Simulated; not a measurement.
# HfGa, a composed functional: a self-consistent calculation at fixed positions

Program: an electronic-structure code (development build), plane waves with its own PAW datasets. The cell is a known structure type with other elements put in, then strained and with its atoms displaced. It was generated, and needn't be a real material.

## Input

Lengths are in Å, energies in eV and positions fractional. Keys for the starting density, mixing and convergence are left out.

```yaml
crystal:
  lattice:
    - [-0.041439, 2.644408, 2.625072]
    - [2.609118, -0.065516, 2.649149]
    - [2.562822, 2.62219, -0.019221]
  atoms:
    - { symbol: Hf, position: [0.487264, 0.494757, 0.542041] }
    - { symbol: Ga, position: [0.986753, 0.993796, 0.098533] }
kpoints:
  mp_grid: { grid: [4, 4, 4], shift: [0, 0, 0] }
magnetization:
  spin_polarized: false
scf:
  occupations: { method: fermi_dirac }
hamiltonian:
  pseudopotentials: { kind: paw }
  xc:
    exchange: pbe
    correlation: pbe
    exx: { coeff: 0.112, omega: 0.3 }
basis:
  ecutwfc: 420
```

## Result

The hybrid ran on the mesh above. Its free energy and density were then corrected to a 6×6×6 mesh, by adding the change that a PBE run showed between the two meshes.

- Free energy: -19504.5691 eV per cell, -9752.2845 eV per atom (its zero depends on the PAW datasets)
- Valence electrons: 39
- k-points at the start of the run: 36
- Spin: not polarised

Electrons near each atom are the smooth valence density's integral over a sphere (radii in Å: Hf 1.40, Ga 1.40). The spheres may overlap, only waves up to 11 Å⁻¹ are summed, and the values aren't ionic charges.

| Atom | Electrons |
|---|---|
| Hf 1 | 24.11 |
| Ga 2 | 12.66 |

Long-wave Fourier components of the smooth valence density, as its integral over the cell times exp(-iG·r), in electrons:

| h k l | d, Å | Re | Im |
|---|---|---|---|
| 0 1 0 | 3.100 | -8.45 | -0.22 |
| 1 0 0 | 3.063 | -8.35 | -0.64 |
| 0 0 1 | 3.028 | -9.39 | -0.78 |
| 1 1 1 | 2.999 | -9.13 | -1.76 |
| 1 0 1 | 2.665 | 22.9 | -7.26 |
| 1 1 0 | 2.647 | 24.1 | 2.81 |
| 0 1 1 | 2.606 | 22.2 | -8.18 |
| 1 -1 0 | 1.895 | 17.9 | 0.83 |
| 0 1 -1 | 1.893 | 16.1 | 7.36 |
| 2 1 1 | 1.863 | 17.1 | -3.41 |
| 1 2 1 | 1.858 | 16.8 | -4.18 |
| 1 0 -1 | 1.855 | 15.4 | 7.92 |
| 1 1 2 | 1.833 | 12.8 | -10.2 |
| 1 -1 1 | 1.625 | -4.06 | -1.15 |

This state isn't known to be the ground state.
